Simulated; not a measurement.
# TiTe2, a composed functional: a self-consistent calculation at fixed positions

Program: an electronic-structure code (development build), plane waves with its own PAW datasets. The cell matches entry 1539677 of the Crystallography Open Database, at 0.984 times its volume per atom.

## Input

Lengths are in Å, energies in eV and positions fractional. Keys for the starting density, mixing and convergence are left out.

```yaml
crystal:
  lattice:
    - [3.74537032, 0.0, 0.0]
    - [-1.87268516, 3.24359017, 0.0]
    - [0.0, 0.0, 6.49197522]
  atoms:
    - { symbol: Ti, position: [0.0, 0.0, 0.0], spin: 1.0 }
    - { symbol: Te, position: [0.3333, 0.6667, 0.25], spin: 0.0 }
    - { symbol: Te, position: [0.6667, 0.3333, 0.75], spin: 0.0 }
kpoints:
  mp_grid: { grid: [6, 6, 3], shift: [0, 0, 0] }
magnetization:
  spin_polarized: true
scf:
  occupations: { method: fermi_dirac, width: 0.0322 }
hamiltonian:
  pseudopotentials: { kind: paw }
  xc: { exchange: pbe, correlation: pbe, exx: { coeff: 0.285 } }
basis:
  ecutwfc: 420
```

## Result

- Free energy: -16469.5703 eV per cell, -5489.8568 eV per atom (its zero depends on the PAW datasets)
- Energy extrapolated to zero smearing: -16469.5703 eV per cell
- Valence electrons: 44
- k-points at the start of the run: 34
- Spin: collinear, with every site's spin moment under 0.01 μB

Electrons near each atom are the smooth valence density's integral over a sphere (radii in Å: Ti 1.40, Te 1.40). The spheres may overlap, only waves up to 11 Å⁻¹ are summed, and the values aren't ionic charges.

| Atom | Electrons |
|---|---|
| Ti 1 | 10.88 |
| Te 2 | 14.22 |
| Te 3 | 14.22 |

Long-wave Fourier components of the smooth valence density, as its integral over the cell times exp(-iG·r), in electrons:

| h k l | d, Å | Re | Im |
|---|---|---|---|
| 0 0 1 | 6.492 | 10.5 | 0.00 |
| 0 0 2 | 3.246 | -12.4 | 0.00 |
| 0 1 0 | 3.244 | -2.40 | 0.00 |
| 1 0 0 | 3.244 | -2.40 | 0.00 |
| 1 -1 0 | 3.244 | -2.41 | 0.00 |
| 0 1 1 | 2.902 | 22.8 | 0.00 |
| 0 1 -1 | 2.902 | -8.85 | 0.00 |
| 1 0 1 | 2.902 | -8.85 | 0.00 |
| 1 0 -1 | 2.902 | 22.8 | 0.00 |
| 1 -1 1 | 2.902 | 22.7 | 0.00 |
| 1 -1 -1 | 2.902 | -8.85 | 0.00 |
| 0 1 2 | 2.294 | 12.7 | 0.00 |
| 0 1 -2 | 2.294 | 12.6 | 0.00 |
| 1 0 2 | 2.294 | 12.6 | 0.00 |

This state isn't known to be the ground state.
